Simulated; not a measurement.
# F6NaHoRb2, PBEsol +U: a self-consistent calculation at fixed positions

Program: an electronic-structure code (development build), plane waves with its own PAW datasets. The cell is a known structure type with other elements put in, at an estimated volume. It was generated, and needn't be a real material.

## Input

Lengths are in Å, energies in eV and positions fractional. Keys for the starting density, mixing and convergence are left out.

```yaml
crystal:
  lattice:
    - [0.0, 4.40366854, 4.40366854]
    - [4.40366854, 0.0, 4.40366854]
    - [4.40366854, 4.40366854, 0.0]
  atoms:
    - { symbol: F, position: [0.756, 0.244, 0.244] }
    - { symbol: F, position: [0.244, 0.756, 0.244] }
    - { symbol: F, position: [0.244, 0.756, 0.756] }
    - { symbol: F, position: [0.756, 0.244, 0.756] }
    - { symbol: F, position: [0.244, 0.244, 0.756] }
    - { symbol: F, position: [0.756, 0.756, 0.244] }
    - { symbol: Na, position: [0.5, 0.5, 0.5] }
    - { symbol: Ho, position: [0.0, 0.0, 0.0] }
    - { symbol: Rb, position: [0.25, 0.25, 0.25] }
    - { symbol: Rb, position: [0.75, 0.75, 0.75] }
  symmetry: { detect: false, time_reversal: true }
kpoints:
  mp_grid: { grid: [4, 4, 4], shift: [0.0, 0.0, 0.0] }
magnetization:
  spin_polarized: true
scf:
  occupations: { method: fermi_dirac }
  lower_state_search: "off"
hamiltonian:
  pseudopotentials: { kind: paw }
  xc: pbesol
  hubbard:
    projectors: all-electron-ortho-atomic
    sites: [{ species: Ho, l: f, u_eff: 3.18 }]
basis:
  ecutwfc: 420
```

## Result

- Free energy: -23935.8731 eV per cell, -2393.5873 eV per atom (its zero depends on the PAW datasets)
- Energy extrapolated to zero smearing: -23935.8731 eV per cell
- Valence electrons: 90
- k-points at the start of the run: 36
- Spin: collinear
- Total spin moment of the cell: about 4.0 μB

Electrons near each atom are the smooth valence density's integral over a sphere (radii in Å: F 0.96, Na 1.40, Ho 1.40, Rb 1.40). The spheres may overlap, only waves up to 11 Å⁻¹ are summed, and the values aren't ionic charges. The spin moments are the program's own, from other spheres that don't overlap.

| Atom | Electrons | Spin moment, μB |
|---|---|---|
| F 1 | 6.71 | 0.01 |
| F 2 | 6.71 | 0.01 |
| F 3 | 6.71 | 0.01 |
| F 4 | 6.71 | 0.01 |
| F 5 | 6.71 | 0.01 |
| F 6 | 6.71 | 0.01 |
| Na 7 | 8.51 | 0.00 |
| Ho 8 | 19.14 | 3.89 |
| Rb 9 | 7.45 | 0.00 |
| Rb 10 | 7.45 | 0.00 |

Eigenvalues of the Hubbard occupation matrices (spin up; spin down):

- Ho 8 4f: 1.00 1.00 1.00 1.00 1.00 1.00 1.00; 0.00 0.03 0.03 0.03 1.00 1.00 1.00

Long-wave Fourier components of the smooth valence density, as its integral over the cell times exp(-iG·r), in electrons:

| h k l | d, Å | Re | Im |
|---|---|---|---|
| 0 0 1 | 5.085 | 10.9 | 0.00 |
| 0 1 0 | 5.085 | 10.9 | 0.00 |
| 1 0 0 | 5.085 | 10.9 | 0.00 |
| 1 1 1 | 5.085 | 10.9 | 0.00 |
| 0 1 1 | 4.404 | 24.8 | 0.00 |
| 1 0 1 | 4.404 | 24.8 | 0.00 |
| 1 1 0 | 4.404 | 24.8 | 0.00 |
| 0 1 -1 | 3.114 | 18.1 | 0.00 |
| 1 0 -1 | 3.114 | 18.1 | 0.00 |
| 1 1 2 | 3.114 | 18.1 | 0.00 |
| 1 2 1 | 3.114 | 18.1 | 0.00 |
| 1 -1 0 | 3.114 | 18.1 | 0.00 |
| 2 1 1 | 3.114 | 18.1 | 0.00 |
| 1 1 -1 | 2.655 | 5.62 | 0.00 |

This state isn't known to be the ground state. An open f shell has many self-consistent states, and a run often ends in a higher one.
